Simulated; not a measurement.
# Mo2K2O2, a composed functional: a self-consistent calculation at fixed positions

Program: an electronic-structure code (development build), plane waves with its own PAW datasets. The cell is a known structure type with other elements put in, then strained and with its atoms displaced. It was generated, and needn't be a real material.

## Input

Lengths are in Å, energies in eV and positions fractional. Keys for the starting density, mixing and convergence are left out.

```yaml
crystal:
  lattice:
    - [3.492561, 0.044911, -0.057558]
    - [0.044911, 3.630468, 0.072228]
    - [-0.137074, 0.172011, 8.584751]
  atoms:
    - { symbol: Mo, position: [0.787322, 0.725073, 0.369801] }
    - { symbol: Mo, position: [0.246684, 0.249895, 0.618931] }
    - { symbol: K, position: [0.277215, 0.238781, 0.198908] }
    - { symbol: K, position: [0.71779, 0.728902, 0.823116] }
    - { symbol: O, position: [0.786502, 0.257547, 0.491757] }
    - { symbol: O, position: [0.2497, 0.723012, 0.524537] }
kpoints:
  mp_grid: { grid: [5, 5, 2], shift: [0.5, 0.0, 0.0] }
magnetization:
  spin_polarized: false
scf:
  occupations: { method: fermi_dirac }
  lower_state_search: "off"
hamiltonian:
  pseudopotentials: { kind: paw }
  xc: { exchange: { slater: 0.18, pbe: 0.82 }, correlation: lda }
basis:
  ecutwfc: 420
```

## Result

- Free energy: -14177.4868 eV per cell, -2362.9145 eV per atom (its zero depends on the PAW datasets)
- Energy extrapolated to zero smearing: -14177.3468 eV per cell
- Valence electrons: 58
- k-points at the start of the run: 26
- Spin: not polarised

Electrons near each atom are the smooth valence density's integral over a sphere (radii in Å: Mo 1.40, K 1.40, O 0.95). The spheres may overlap, only waves up to 11 Å⁻¹ are summed, and the values aren't ionic charges.

| Atom | Electrons |
|---|---|
| Mo 1 | 12.92 |
| Mo 2 | 13.26 |
| K 3 | 8.10 |
| K 4 | 8.02 |
| O 5 | 5.84 |
| O 6 | 5.84 |

Long-wave Fourier components of the smooth valence density, as its integral over the cell times exp(-iG·r), in electrons:

| h k l | d, Å | Re | Im |
|---|---|---|---|
| 0 0 1 | 8.576 | -23.5 | -0.51 |
| 0 0 2 | 4.288 | 0.77 | 0.28 |
| 0 1 0 | 3.627 | -2.87 | -0.17 |
| 1 0 0 | 3.490 | 1.31 | -0.45 |
| 0 1 1 | 3.390 | 2.95 | 1.16 |
| 0 1 -1 | 3.293 | 0.56 | 1.39 |
| 1 0 -1 | 3.271 | -6.19 | 2.79 |
| 1 0 1 | 3.196 | -0.39 | -0.09 |
| 0 0 3 | 2.859 | -6.85 | 4.10 |
| 0 1 2 | 2.826 | -19.9 | -1.94 |
| 1 0 -2 | 2.752 | 23.8 | -1.27 |
| 0 1 -2 | 2.716 | 17.8 | 1.28 |
| 1 0 2 | 2.664 | -19.2 | 1.29 |
| 1 1 0 | 2.549 | -13.7 | -1.02 |

This state isn't known to be the ground state.
